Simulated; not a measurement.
# F6SbK2, r2SCAN: a self-consistent calculation at fixed positions

Program: an electronic-structure code (development build), plane waves with its own PAW datasets. The cell is a known structure type with other elements put in, at an estimated volume. It was generated, and needn't be a real material.

## Input

Lengths are in Å, energies in eV and positions fractional. Keys for the starting density, mixing and convergence are left out.

```yaml
crystal:
  lattice:
    - [3.014477, 5.221224, 0.0]
    - [-3.014477, 5.221224, 0.0]
    - [0.0, 0.0, 4.728612]
  atoms:
    - { symbol: F, position: [0.1617, 0.6766, 0.7724] }
    - { symbol: F, position: [0.1617, 0.1617, 0.7724] }
    - { symbol: F, position: [0.6766, 0.1617, 0.7724] }
    - { symbol: F, position: [0.8383, 0.3234, 0.2276] }
    - { symbol: F, position: [0.3234, 0.8383, 0.2276] }
    - { symbol: F, position: [0.8383, 0.8383, 0.2276] }
    - { symbol: Sb, position: [0.0, 0.0, 0.0] }
    - { symbol: K, position: [0.3333, 0.3334, 0.3007] }
    - { symbol: K, position: [0.6667, 0.6666, 0.6993] }
kpoints:
  mp_grid: { grid: [4, 4, 4], shift: [0.0, 0.0, 0.5] }
magnetization:
  spin_polarized: false
scf:
  occupations: { method: cold, width: 0.1159 }
  lower_state_search: "off"
hamiltonian:
  pseudopotentials: { kind: paw }
  xc: r2scan
basis:
  ecutwfc: 500
```

## Result

- Free energy: -14449.4738 eV per cell, -1605.4971 eV per atom (its zero depends on the PAW datasets)
- Energy extrapolated to zero smearing: -14449.4685 eV per cell
- Valence electrons: 75
- k-points at the start of the run: 20
- Spin: not polarised

Electrons near each atom are the smooth valence density's integral over a sphere (radii in Å: F 0.96, Sb 1.40, K 1.40). The spheres may overlap, only waves up to 11 Å⁻¹ are summed, and the values aren't ionic charges.

| Atom | Electrons |
|---|---|
| F 1 | 6.74 |
| F 2 | 6.74 |
| F 3 | 6.74 |
| F 4 | 6.74 |
| F 5 | 6.74 |
| F 6 | 6.74 |
| Sb 7 | 13.57 |
| K 8 | 7.79 |
| K 9 | 7.79 |

Long-wave Fourier components of the smooth valence density, as its integral over the cell times exp(-iG·r), in electrons:

| h k l | d, Å | Re | Im |
|---|---|---|---|
| 0 1 0 | 5.221 | 12.7 | 0.00 |
| 1 0 0 | 5.221 | 12.8 | 0.00 |
| 1 1 0 | 5.221 | 12.8 | 0.00 |
| 0 0 1 | 4.729 | 12.5 | 0.00 |
| 0 1 1 | 3.505 | 12.5 | 0.00 |
| 0 1 -1 | 3.505 | 12.4 | 0.00 |
| 1 0 1 | 3.505 | 12.5 | 0.00 |
| 1 0 -1 | 3.505 | 12.4 | 0.00 |
| 1 1 1 | 3.505 | 12.4 | 0.00 |
| 1 1 -1 | 3.505 | 12.5 | 0.00 |
| 1 2 0 | 3.014 | 7.89 | 0.00 |
| 1 -1 0 | 3.014 | 7.89 | 0.00 |
| 2 1 0 | 3.014 | 7.89 | 0.00 |
| 0 2 0 | 2.611 | -11.7 | 0.00 |

This state isn't known to be the ground state.
